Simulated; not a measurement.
# Co2Nb2O8, PBE +U: a self-consistent calculation at fixed positions

Program: an electronic-structure code (development build), plane waves with its own PAW datasets. The cell matches entry 2002264 of the Crystallography Open Database, at 0.967 times its volume per atom.

## Input

Lengths are in Å, energies in eV and positions fractional. Keys for the starting density, mixing and convergence are left out.

```yaml
crystal:
  lattice:
    - [5.99631481, 1.85342437, 0.0]
    - [5.99631481, -1.85342437, 0.0]
    - [1.94689154, 0.0, -6.13739061]
  atoms:
    - { symbol: Co, position: [0.1947, 0.1947, 0.1998] }
    - { symbol: Co, position: [0.8053, 0.8053, 0.8002] }
    - { symbol: Nb, position: [0.1026, 0.1026, 0.7678] }
    - { symbol: Nb, position: [0.8974, 0.8974, 0.2322] }
    - { symbol: O, position: [0.263, 0.263, 0.857] }
    - { symbol: O, position: [0.737, 0.737, 0.143] }
    - { symbol: O, position: [0.36, 0.36, 0.202] }
    - { symbol: O, position: [0.64, 0.64, 0.798] }
    - { symbol: O, position: [0.059, 0.059, 0.133] }
    - { symbol: O, position: [0.941, 0.941, 0.867] }
    - { symbol: O, position: [0.137, 0.137, 0.488] }
    - { symbol: O, position: [0.863, 0.863, 0.512] }
kpoints:
  mp_grid: { grid: [5, 5, 3], shift: [0.5, 0.5, 0.5] }
magnetization:
  spin_polarized: true
scf:
  occupations: { method: gaussian, width: 0.1137 }
hamiltonian:
  pseudopotentials: { kind: paw }
  xc: pbe
  hubbard:
    projectors: all-electron-ortho-atomic
    sites: [{ species: Co, l: d, u_eff: 3.09 }]
basis:
  ecutwfc: 420
```

## Result

- Free energy: -23895.4035 eV per cell, -1991.2836 eV per atom (its zero depends on the PAW datasets)
- Energy extrapolated to zero smearing: -23895.4035 eV per cell
- Valence electrons: 108
- k-points at the start of the run: 38 (the crystal's symmetry wasn't imposed)
- Spin: collinear, with every site's spin moment under 0.01 μB

Electrons near each atom are the smooth valence density's integral over a sphere (radii in Å: Co 1.39, Nb 1.40, O 0.95). The spheres may overlap, only waves up to 11 Å⁻¹ are summed, and the values aren't ionic charges.

| Atom | Electrons |
|---|---|
| Co 1 | 17.91 |
| Co 2 | 17.91 |
| Nb 3 | 12.73 |
| Nb 4 | 12.73 |
| O 5 | 5.70 |
| O 6 | 5.70 |
| O 7 | 5.85 |
| O 8 | 5.85 |
| O 9 | 5.84 |
| O 10 | 5.84 |
| O 11 | 5.89 |
| O 12 | 5.89 |

Long-wave Fourier components of the smooth valence density, as its integral over the cell times exp(-iG·r), in electrons:

| h k l | d, Å | Re | Im |
|---|---|---|---|
| 0 0 1 | 6.137 | 18.7 | 0.00 |
| 1 1 0 | 5.716 | -24.3 | 0.00 |
| 1 1 1 | 5.005 | -3.66 | 0.00 |
| 1 1 -1 | 3.666 | -7.29 | 0.00 |
| 1 0 0 | 3.526 | 29.9 | 0.00 |
| 0 1 0 | 3.526 | 29.9 | 0.00 |
| 1 0 1 | 3.189 | -15.5 | 0.00 |
| 0 1 1 | 3.189 | -15.5 | 0.00 |
| 1 1 2 | 3.126 | 5.53 | 0.00 |
| 0 0 2 | 3.069 | -34.9 | 0.00 |
| 2 2 1 | 2.955 | 34.6 | 0.00 |
| 0 1 -1 | 2.941 | 18.1 | 0.00 |
| 1 0 -1 | 2.941 | 18.1 | 0.00 |
| 2 2 0 | 2.858 | -13.9 | 0.00 |

This state isn't known to be the ground state.
